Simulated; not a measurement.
# Dy2Ru2As2O2, PBE: a self-consistent calculation at fixed positions

Program: an electronic-structure code (development build), plane waves with its own PAW datasets. The cell is strained, with displaced atoms. It was generated, and needn't be a real material.

## Input

Lengths are in Å, energies in eV and positions fractional. Keys for the starting density, mixing and convergence are left out.

```yaml
crystal:
  lattice:
    - [4.143208, 0.022175, -0.015318]
    - [0.022107, 4.086763, -0.007927]
    - [-0.0305, -0.015831, 8.248905]
  atoms:
    - { symbol: Dy, position: [0.280697, 0.2612, 0.146702] }
    - { symbol: Dy, position: [0.720778, 0.744782, 0.845375] }
    - { symbol: Ru, position: [0.771667, 0.253396, 0.506765] }
    - { symbol: Ru, position: [0.27697, 0.737032, 0.486297] }
    - { symbol: As, position: [0.230589, 0.247032, 0.678639] }
    - { symbol: As, position: [0.747989, 0.772739, 0.335254] }
    - { symbol: O, position: [0.765679, 0.227532, 0.997396] }
    - { symbol: O, position: [0.250378, 0.762904, 0.010926] }
kpoints:
  mp_grid: { grid: [4, 5, 3], shift: [0.0, 0.0, 0.5] }
magnetization:
  spin_polarized: true
scf:
  occupations: { method: fermi_dirac }
hamiltonian:
  pseudopotentials: { kind: paw }
  xc: pbe
basis:
  ecutwfc: 420
```

## Result

- Free energy: -43823.4314 eV per cell, -5477.9289 eV per atom (its zero depends on the PAW datasets)
- Energy extrapolated to zero smearing: -43823.2275 eV per cell
- Valence electrons: 114
- k-points at the start of the run: 31
- Spin: collinear
- Total spin moment of the cell: about 9.9 μB

Electrons near each atom are the smooth valence density's integral over a sphere (radii in Å: Dy 1.40, Ru 1.40, As 1.40, O 0.95). The spheres may overlap, only waves up to 11 Å⁻¹ are summed, and the values aren't ionic charges. The spin moments are the program's own, from other spheres that don't overlap.

| Atom | Electrons | Spin moment, μB |
|---|---|---|
| Dy 1 | 17.72 | 4.76 |
| Dy 2 | 17.69 | 4.72 |
| Ru 3 | 15.27 | 0.04 |
| Ru 4 | 15.25 | 0.06 |
| As 5 | 14.29 | 0.00 |
| As 6 | 14.45 | 0.00 |
| O 7 | 5.62 | 0.04 |
| O 8 | 5.62 | 0.04 |

Long-wave Fourier components of the smooth valence density, as its integral over the cell times exp(-iG·r), in electrons:

| h k l | d, Å | Re | Im |
|---|---|---|---|
| 0 0 1 | 8.249 | -9.75 | 0.16 |
| 1 0 0 | 4.143 | -4.28 | 0.15 |
| 0 0 2 | 4.124 | 11.9 | 1.16 |
| 0 1 0 | 4.087 | 0.28 | -0.09 |
| 1 0 -1 | 3.713 | 2.02 | -3.18 |
| 1 0 1 | 3.691 | -7.58 | 0.05 |
| 0 1 -1 | 3.667 | 1.88 | -0.55 |
| 0 1 1 | 3.656 | -0.86 | -1.99 |
| 1 0 -2 | 2.934 | 38.6 | 1.64 |
| 1 1 0 | 2.925 | -15.9 | -2.06 |
| 1 0 2 | 2.912 | -36.6 | -0.82 |
| 0 1 -2 | 2.908 | 40.7 | -1.22 |
| 0 1 2 | 2.897 | -41.3 | 1.55 |
| 1 -1 0 | 2.894 | 16.6 | 7.03 |

This state isn't known to be the ground state. An open f shell has many self-consistent states, and a run often ends in a higher one.
